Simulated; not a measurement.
# Fe2K2Se4, r2SCAN: a self-consistent calculation at fixed positions

Program: an electronic-structure code (development build), plane waves with its own PAW datasets. The cell is a known structure type with other elements put in, at an estimated volume. It was generated, and needn't be a real material.

## Input

Lengths are in Å, energies in eV and positions fractional. Keys for the starting density, mixing and convergence are left out.

```yaml
crystal:
  lattice:
    - [3.686307, 5.875117, 0.0]
    - [3.686307, -5.875117, 0.0]
    - [2.235702, 0.0, -5.191241]
  atoms:
    - { symbol: Fe, position: [0.999, 0.001, 0.75] }
    - { symbol: Fe, position: [0.001, 0.999, 0.25] }
    - { symbol: K, position: [0.35, 0.65, 0.75] }
    - { symbol: K, position: [0.65, 0.35, 0.25] }
    - { symbol: Se, position: [0.313, 0.083, 0.878] }
    - { symbol: Se, position: [0.917, 0.687, 0.622] }
    - { symbol: Se, position: [0.687, 0.917, 0.122] }
    - { symbol: Se, position: [0.083, 0.313, 0.378] }
kpoints:
  mp_grid: { grid: [3, 3, 4], shift: [0.5, 0.5, 0.5] }
magnetization:
  spin_polarized: false
scf:
  occupations: { method: fermi_dirac }
  lower_state_search: "off"
hamiltonian:
  pseudopotentials: { kind: paw }
  xc: r2scan
basis:
  ecutwfc: 500
```

## Result

- Free energy: -33973.1767 eV per cell, -4246.6471 eV per atom (its zero depends on the PAW datasets)
- Energy extrapolated to zero smearing: -33973.0256 eV per cell
- Valence electrons: 114
- k-points at the start of the run: 12
- Spin: not polarised

Electrons near each atom are the smooth valence density's integral over a sphere (radii in Å: Fe 1.40, K 1.40, Se 1.40). The spheres may overlap, only waves up to 11 Å⁻¹ are summed, and the values aren't ionic charges.

| Atom | Electrons |
|---|---|
| Fe 1 | 15.71 |
| Fe 2 | 15.71 |
| K 3 | 7.81 |
| K 4 | 7.81 |
| Se 5 | 15.04 |
| Se 6 | 15.04 |
| Se 7 | 15.04 |
| Se 8 | 15.04 |

Long-wave Fourier components of the smooth valence density, as its integral over the cell times exp(-iG·r), in electrons:

| h k l | d, Å | Re | Im |
|---|---|---|---|
| 1 -1 0 | 5.875 | 31.6 | 0.00 |
| 0 1 0 | 5.867 | 34.0 | 0.00 |
| 1 0 0 | 5.867 | 34.0 | 0.00 |
| 0 1 1 | 4.786 | 5.72 | 0.00 |
| 1 0 1 | 4.786 | -5.72 | 0.00 |
| 1 -1 1 | 3.890 | 22.7 | 0.00 |
| 1 -1 -1 | 3.890 | -22.7 | 0.00 |
| 1 -2 0 | 3.390 | 26.2 | 0.00 |
| 2 -1 0 | 3.390 | 26.2 | 0.00 |
| 1 1 0 | 3.386 | -1.73 | 0.00 |
| 0 1 -1 | 3.358 | 36.8 | 0.00 |
| 1 0 -1 | 3.358 | -36.8 | 0.00 |
| 1 -2 -1 | 3.137 | 14.2 | 0.00 |
| 2 -1 1 | 3.137 | -14.2 | 0.00 |

This state isn't known to be the ground state.
